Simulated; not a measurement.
# Cu2Na2Te2, PBE: a self-consistent calculation at fixed positions

Program: an electronic-structure code (development build), plane waves with its own PAW datasets. The cell is strained, with displaced atoms. It was generated, and needn't be a real material.

## Input

Lengths are in Å, energies in eV and positions fractional. Keys for the starting density, mixing and convergence are left out.

```yaml
crystal:
  lattice:
    - [4.440435, -0.012027, 0.069704]
    - [-0.012027, 4.342125, 0.091282]
    - [0.11315, 0.148176, 7.052772]
  atoms:
    - { symbol: Cu, position: [0.802124, 0.221564, 0.521687] }
    - { symbol: Cu, position: [0.245679, 0.685315, 0.510154] }
    - { symbol: Na, position: [0.33127, 0.305845, 0.187901] }
    - { symbol: Na, position: [0.784912, 0.788332, 0.836709] }
    - { symbol: Te, position: [0.295488, 0.290566, 0.698785] }
    - { symbol: Te, position: [0.86398, 0.756001, 0.301716] }
kpoints:
  mp_grid: { grid: [4, 4, 3], shift: [0.0, 0.0, 0.0] }
magnetization:
  spin_polarized: false
scf:
  occupations: { method: fermi_dirac, width: 0.1103 }
  lower_state_search: "off"
hamiltonian:
  pseudopotentials: { kind: paw }
  xc: pbe
basis:
  ecutwfc: 420
```

## Result

- Free energy: -30184.3181 eV per cell, -5030.7197 eV per atom (its zero depends on the PAW datasets)
- Energy extrapolated to zero smearing: -30184.3170 eV per cell
- Valence electrons: 88
- k-points at the start of the run: 26
- Spin: not polarised

Electrons near each atom are the smooth valence density's integral over a sphere (radii in Å: Cu 1.40, Na 1.40, Te 1.40). The spheres may overlap, only waves up to 11 Å⁻¹ are summed, and the values aren't ionic charges.

| Atom | Electrons |
|---|---|
| Cu 1 | 18.59 |
| Cu 2 | 19.07 |
| Na 3 | 8.26 |
| Na 4 | 8.24 |
| Te 5 | 14.49 |
| Te 6 | 14.34 |

Long-wave Fourier components of the smooth valence density, as the integral over the cell of the density times exp(-iG·r), in electrons:

| h k l | d, Å | Re | Im |
|---|---|---|---|
| 0 0 1 | 7.045 | -37.5 | 3.01 |
| 1 0 0 | 4.439 | 8.40 | -2.63 |
| 0 1 0 | 4.339 | -6.99 | -0.46 |
| 1 0 1 | 3.811 | -1.92 | -1.85 |
| 0 1 1 | 3.766 | 14.1 | 2.52 |
| 1 0 -1 | 3.703 | -12.5 | 7.43 |
| 0 1 -1 | 3.627 | -5.33 | 1.11 |
| 0 0 2 | 3.523 | 4.89 | -4.83 |
| 1 -1 0 | 3.113 | 3.96 | 5.37 |
| 1 1 0 | 3.093 | 2.31 | 23.8 |
| 1 1 1 | 2.888 | -23.6 | -3.43 |
| 1 -1 -1 | 2.856 | 33.8 | -9.55 |
| 1 -1 1 | 2.839 | 18.8 | -11.6 |
| 1 0 2 | 2.803 | -13.0 | 8.57 |

This state isn't known to be the ground state.
